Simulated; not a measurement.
# O6B2Ba6C2, a composed functional: a self-consistent calculation at fixed positions

Program: an electronic-structure code (development build), plane waves with its own PAW datasets. The cell is disordered. It was generated, and needn't be a real material.

## Input

Lengths are in Å, energies in eV and positions fractional. Keys for the starting density, mixing and convergence are left out.

```yaml
crystal:
  lattice:
    - [6.351556, -0.643159, 0.037098]
    - [0.618344, 7.347671, -0.100345]
    - [-1.330262, -0.641996, 7.157828]
  atoms:
    - { symbol: O, position: [0.883103, 0.30945, 0.813311] }
    - { symbol: O, position: [0.468005, 0.125962, 0.301592] }
    - { symbol: O, position: [0.184402, 0.756054, 0.775294] }
    - { symbol: O, position: [0.295842, 0.823937, 0.580448] }
    - { symbol: O, position: [0.017312, 0.088397, 0.321843] }
    - { symbol: O, position: [0.21217, 0.578719, 0.518324] }
    - { symbol: B, position: [0.296508, 0.532955, 0.966053] }
    - { symbol: B, position: [0.334226, 0.377936, 0.325431] }
    - { symbol: Ba, position: [0.282825, 0.225744, 0.712271] }
    - { symbol: Ba, position: [0.799304, 0.360183, 0.450917] }
    - { symbol: Ba, position: [0.565058, 0.775577, 0.328848] }
    - { symbol: Ba, position: [0.024755, 0.666131, 0.179834] }
    - { symbol: Ba, position: [0.601627, 0.64625, 0.787566] }
    - { symbol: Ba, position: [0.724018, 0.083379, 0.019401] }
    - { symbol: C, position: [0.259283, 0.99183, 0.397182] }
    - { symbol: C, position: [0.541814, 0.415812, 0.094794] }
kpoints:
  mp_grid: { grid: [3, 3, 3], shift: [0.0, 0.0, 0.5] }
magnetization:
  spin_polarized: false
scf:
  occupations: { method: gaussian, width: 0.031 }
  lower_state_search: "off"
hamiltonian:
  pseudopotentials: { kind: paw }
  xc:
    exchange: { pbe: { weight: 1.0, kappa: 0.518, mu: 0.136 } }
    correlation: pbe
basis:
  ecutwfc: 420
```

## Result

- Free energy: -39305.3384 eV per cell, -2456.5837 eV per atom (its zero depends on the PAW datasets)
- Energy extrapolated to zero smearing: -39305.3364 eV per cell
- Valence electrons: 110
- k-points at the start of the run: 14
- Spin: not polarised

Electrons near each atom are the smooth valence density's integral over a sphere (radii in Å: O 0.95, B 1.15, Ba 1.40, C 1.06). The spheres may overlap, only waves up to 11 Å⁻¹ are summed, and the values aren't ionic charges.

| Atom | Electrons |
|---|---|
| O 1 | 5.44 |
| O 2 | 5.46 |
| O 3 | 5.31 |
| O 4 | 5.40 |
| O 5 | 5.49 |
| O 6 | 5.39 |
| B 7 | 2.38 |
| B 8 | 2.10 |
| Ba 9 | 7.40 |
| Ba 10 | 7.45 |
| Ba 11 | 7.47 |
| Ba 12 | 7.46 |
| Ba 13 | 7.45 |
| Ba 14 | 7.42 |
| C 15 | 3.35 |
| C 16 | 3.34 |

Long-wave Fourier components of the smooth valence density, as its integral over the cell times exp(-iG·r), in electrons:

| h k l | d, Å | Re | Im |
|---|---|---|---|
| 0 1 0 | 7.319 | -4.30 | 1.11 |
| 0 0 1 | 7.154 | -10.4 | -4.39 |
| 1 0 0 | 6.291 | -5.22 | -7.81 |
| 0 1 -1 | 5.456 | 0.16 | 6.61 |
| 1 0 -1 | 5.180 | -6.51 | 13.4 |
| 1 -1 0 | 4.861 | -13.0 | 1.53 |
| 0 1 1 | 4.833 | -3.45 | -10.8 |
| 1 1 0 | 4.686 | 9.81 | -5.06 |
| 1 0 1 | 4.371 | 6.52 | 15.4 |
| 1 1 -1 | 4.346 | -7.54 | 7.96 |
| 1 -1 -1 | 4.119 | 8.72 | 4.83 |
| 1 -1 1 | 3.929 | 0.92 | -0.11 |
| 0 2 0 | 3.660 | -11.9 | -9.89 |
| 1 1 1 | 3.598 | 8.18 | 16.7 |

This state isn't known to be the ground state.
